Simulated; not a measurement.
# Os4As4Se4, r2SCAN: a self-consistent calculation at fixed positions

Program: an electronic-structure code (development build), plane waves with its own PAW datasets. The cell is a known structure type with other elements put in, then strained and with its atoms displaced. It was generated, and needn't be a real material.

## Input

Lengths are in Å, energies in eV and positions fractional. Keys for the starting density, mixing and convergence are left out.

```yaml
crystal:
  lattice:
    - [5.911952, 0.167519, 0.203351]
    - [0.167519, 5.836326, 0.071876]
    - [0.203351, 0.071876, 6.206927]
  atoms:
    - { symbol: Os, position: [0.000747, 0.00199, 0.003381] }
    - { symbol: Os, position: [0.499353, 0.991009, 0.491858] }
    - { symbol: Os, position: [0.504976, 0.506293, 0.009928] }
    - { symbol: Os, position: [0.998841, 0.486607, 0.507504] }
    - { symbol: As, position: [0.625528, 0.622198, 0.616554] }
    - { symbol: As, position: [0.878255, 0.375782, 0.110759] }
    - { symbol: As, position: [0.113207, 0.891, 0.383056] }
    - { symbol: As, position: [0.377919, 0.11974, 0.880051] }
    - { symbol: Se, position: [0.378736, 0.38886, 0.380704] }
    - { symbol: Se, position: [0.123968, 0.628172, 0.879825] }
    - { symbol: Se, position: [0.875515, 0.115295, 0.621786] }
    - { symbol: Se, position: [0.624195, 0.883522, 0.122477] }
kpoints:
  mp_grid: { grid: [3, 3, 3], shift: [0.0, 0.0, 0.5] }
magnetization:
  spin_polarized: false
scf:
  occupations: { method: cold, width: 0.0637 }
  lower_state_search: "off"
hamiltonian:
  pseudopotentials: { kind: paw }
  xc: r2scan
basis:
  ecutwfc: 500
```

## Result

- Free energy: -86960.7873 eV per cell, -7246.7323 eV per atom (its zero depends on the PAW datasets)
- Energy extrapolated to zero smearing: -86960.7856 eV per cell
- Valence electrons: 188
- k-points at the start of the run: 14
- Spin: not polarised

Electrons near each atom are the smooth valence density's integral over a sphere (radii in Å: Os 1.40, As 1.40, Se 1.40). The spheres may overlap, only waves up to 11 Å⁻¹ are summed, and the values aren't ionic charges.

| Atom | Electrons |
|---|---|
| Os 1 | 15.19 |
| Os 2 | 15.08 |
| Os 3 | 15.05 |
| Os 4 | 15.09 |
| As 5 | 14.41 |
| As 6 | 14.37 |
| As 7 | 14.28 |
| As 8 | 14.23 |
| Se 9 | 15.37 |
| Se 10 | 15.30 |
| Se 11 | 15.36 |
| Se 12 | 15.37 |

Long-wave Fourier components of the smooth valence density, as the integral over the cell of the density times exp(-iG·r), in electrons:

| h k l | d, Å | Re | Im |
|---|---|---|---|
| 0 0 1 | 6.195 | 0.07 | -0.68 |
| 1 0 0 | 5.895 | 0.56 | 1.36 |
| 0 1 0 | 5.828 | 1.52 | 0.39 |
| 1 0 1 | 4.419 | 0.51 | 3.77 |
| 0 1 1 | 4.290 | -0.26 | 0.86 |
| 1 1 0 | 4.266 | 1.49 | -0.34 |
| 0 1 -1 | 4.201 | 0.30 | 2.05 |
| 1 0 -1 | 4.136 | -0.01 | -3.79 |
| 1 -1 0 | 4.034 | 1.51 | 3.92 |
| 1 1 1 | 3.622 | 8.01 | 0.68 |
| 1 -1 1 | 3.429 | 6.15 | -4.94 |
| 1 1 -1 | 3.414 | 7.10 | 0.19 |
| 1 -1 -1 | 3.334 | 3.24 | 1.62 |
| 0 0 2 | 3.098 | 44.4 | -1.40 |

This state isn't known to be the ground state.
